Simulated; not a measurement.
# CrBi2Te4, BLYP with spin-orbit coupling: a self-consistent calculation at fixed positions

Program: an electronic-structure code (development build), plane waves with its own PAW datasets. The cell is a known structure type with other elements put in, at an estimated volume. It was generated, and needn't be a real material.

## Input

Lengths are in Å, energies in eV and positions fractional. Keys for the starting density, mixing and convergence are left out.

```yaml
crystal:
  lattice:
    - [2.163987, 3.74813, 0.0]
    - [-2.163987, 3.74813, 0.0]
    - [0.0, -2.498754, 13.618749]
  atoms:
    - { symbol: Cr, position: [0.0, 0.0, 0.0], spin: 3, spin_axis: [0.0, -0.18047, 0.98358] }
    - { symbol: Bi, position: [0.4249, 0.4249, 0.2747] }
    - { symbol: Bi, position: [0.5751, 0.5751, 0.7253] }
    - { symbol: Te, position: [0.1333, 0.1333, 0.3999] }
    - { symbol: Te, position: [0.8667, 0.8667, 0.6001] }
    - { symbol: Te, position: [0.2944, 0.2944, 0.8832] }
    - { symbol: Te, position: [0.7056, 0.7056, 0.1168] }
kpoints:
  mp_grid: { grid: [5, 5, 2], shift: [0.5, 0.5, 0.5] }
magnetization:
  noncollinear: true
  spin_orbit: true
scf:
  occupations: { method: fermi_dirac }
hamiltonian:
  pseudopotentials: { kind: paw_fr }
  xc: blyp
basis:
  ecutwfc: 420
```

## Result

- Free energy: -56320.7114 eV per cell, -8045.8159 eV per atom (its zero depends on the PAW datasets)
- Energy extrapolated to zero smearing: -56320.6568 eV per cell
- Valence electrons: 108
- k-points at the start of the run: 15
- Spin: spinor wavefunctions
- Total spin moment of the cell: about (0.0, -2.3, -3.1) μB

Electrons near each atom are the smooth valence density's integral over a sphere (radii in Å: Cr 1.40, Bi 1.40, Te 1.40). The spheres may overlap, only waves up to 11 Å⁻¹ are summed, and the values aren't ionic charges. The spin moments are the program's own, under a smooth weight round each atom that overlaps its neighbours', so an atom can show some of a neighbour's spin and they needn't add up to the total.

| Atom | Electrons | Spin moment (x, y, z), μB |
|---|---|---|
| Cr 1 | 12.84 | 0.00, -1.94, -2.62 |
| Bi 2 | 12.80 | 0.00, -0.02, -0.02 |
| Bi 3 | 12.80 | 0.00, -0.02, -0.02 |
| Te 4 | 14.09 | 0.00, 0.00, 0.00 |
| Te 5 | 14.09 | 0.00, 0.00, 0.00 |
| Te 6 | 14.15 | 0.00, 0.03, 0.04 |
| Te 7 | 14.15 | 0.00, 0.03, 0.04 |

Long-wave Fourier components of the smooth valence density, as its integral over the cell times exp(-iG·r), in electrons:

| h k l | d, Å | Re | Im |
|---|---|---|---|
| 0 0 1 | 13.619 | 7.17 | 0.00 |
| 0 0 2 | 6.809 | -0.19 | 0.00 |
| 0 0 3 | 4.540 | 14.3 | 0.00 |
| 0 1 0 | 3.732 | 2.16 | 0.00 |
| 1 0 0 | 3.732 | 2.16 | 0.00 |
| 1 1 -1 | 3.732 | 2.16 | 0.00 |
| 0 1 -1 | 3.687 | 0.70 | 0.00 |
| 1 0 -1 | 3.687 | 0.70 | 0.00 |
| 1 1 0 | 3.687 | 0.70 | 0.00 |
| 0 1 1 | 3.519 | -6.93 | 0.00 |
| 1 0 1 | 3.519 | -6.93 | 0.00 |
| 1 1 -2 | 3.519 | -6.93 | 0.00 |
| 0 1 -2 | 3.407 | -8.25 | 0.00 |
| 1 0 -2 | 3.407 | -8.25 | 0.00 |

This state isn't known to be the ground state.
